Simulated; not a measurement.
# S8Cr4K, r2SCAN: a self-consistent calculation at fixed positions

Program: an electronic-structure code (development build), plane waves with its own PAW datasets. The cell is a crystal's, with a point defect. It was generated, and needn't be a real material.

## Input

Lengths are in Å, energies in eV and positions fractional. Keys for the starting density, mixing and convergence are left out.

```yaml
crystal:
  lattice:
    - [-0.098426, 3.346393, 0.027566]
    - [9.024226, -1.927299, 0.100581]
    - [2.137608, -0.129958, -8.472611]
  atoms:
    - { symbol: S, position: [0.105092, 0.179776, 0.17327] }
    - { symbol: S, position: [0.967211, 0.805946, 0.816816] }
    - { symbol: S, position: [0.285538, 0.488854, 0.857104] }
    - { symbol: S, position: [0.696193, 0.502408, 0.178151] }
    - { symbol: Cr, position: [0.018839, 0.993343, 0.005718] }
    - { symbol: Cr, position: [0.620641, 0.270495, 0.026088] }
    - { symbol: Cr, position: [0.32693, 0.591503, 0.355665] }
    - { symbol: Cr, position: [0.666722, 0.41885, 0.66574] }
    - { symbol: S, position: [0.575307, 0.132262, 0.847387] }
    - { symbol: S, position: [0.425278, 0.835582, 0.179677] }
    - { symbol: S, position: [0.180131, 0.361632, 0.517024] }
    - { symbol: S, position: [0.801748, 0.662847, 0.527744] }
    - { symbol: K, position: [0.451943, 0.981123, 0.516941] }
kpoints:
  mp_grid: { grid: [6, 2, 2], shift: [0.0, 0.5, 0.5] }
magnetization:
  spin_polarized: false
scf:
  occupations: { method: gaussian, width: 0.0138 }
  lower_state_search: "off"
hamiltonian:
  pseudopotentials: { kind: paw }
  xc: r2scan
total_charge: 2
basis:
  ecutwfc: 500
```

## Result

- Free energy: -22337.7356 eV per cell, -1718.2874 eV per atom (its zero depends on the PAW datasets)
- Energy extrapolated to zero smearing: -22337.7348 eV per cell
- Valence electrons: 111
- k-points at the start of the run: 12
- Spin: not polarised

Electrons near each atom are the smooth valence density's integral over a sphere (radii in Å: S 1.32, Cr 1.40, K 1.40). The spheres may overlap, only waves up to 11 Å⁻¹ are summed, and the values aren't ionic charges.

| Atom | Electrons |
|---|---|
| S 1 | 5.48 |
| S 2 | 4.84 |
| S 3 | 5.06 |
| S 4 | 5.00 |
| Cr 5 | 13.24 |
| Cr 6 | 13.68 |
| Cr 7 | 13.42 |
| Cr 8 | 13.56 |
| S 9 | 5.41 |
| S 10 | 5.15 |
| S 11 | 5.50 |
| S 12 | 5.31 |
| K 13 | 7.80 |

Long-wave Fourier components of the smooth valence density, as its integral over the cell times exp(-iG·r), in electrons:

| h k l | d, Å | Re | Im |
|---|---|---|---|
| 0 1 0 | 8.721 | -9.50 | -9.67 |
| 0 0 1 | 8.498 | 8.46 | -0.18 |
| 0 1 1 | 6.942 | 28.2 | -15.6 |
| 0 1 -1 | 5.485 | 13.0 | -13.6 |
| 0 2 0 | 4.361 | 14.6 | 4.52 |
| 0 2 1 | 4.305 | -23.4 | 5.79 |
| 0 0 2 | 4.249 | 15.3 | -5.75 |
| 0 1 2 | 4.224 | 4.31 | -10.6 |
| 0 2 -1 | 3.560 | 5.84 | -1.10 |
| 0 1 -2 | 3.513 | 28.9 | -7.29 |
| 0 2 2 | 3.471 | 20.1 | 4.72 |
| 1 -1 0 | 3.314 | 1.87 | -10.8 |
| 1 0 0 | 3.251 | -11.6 | 2.51 |
| 1 -1 -1 | 3.154 | -8.89 | -9.66 |

This state isn't known to be the ground state.
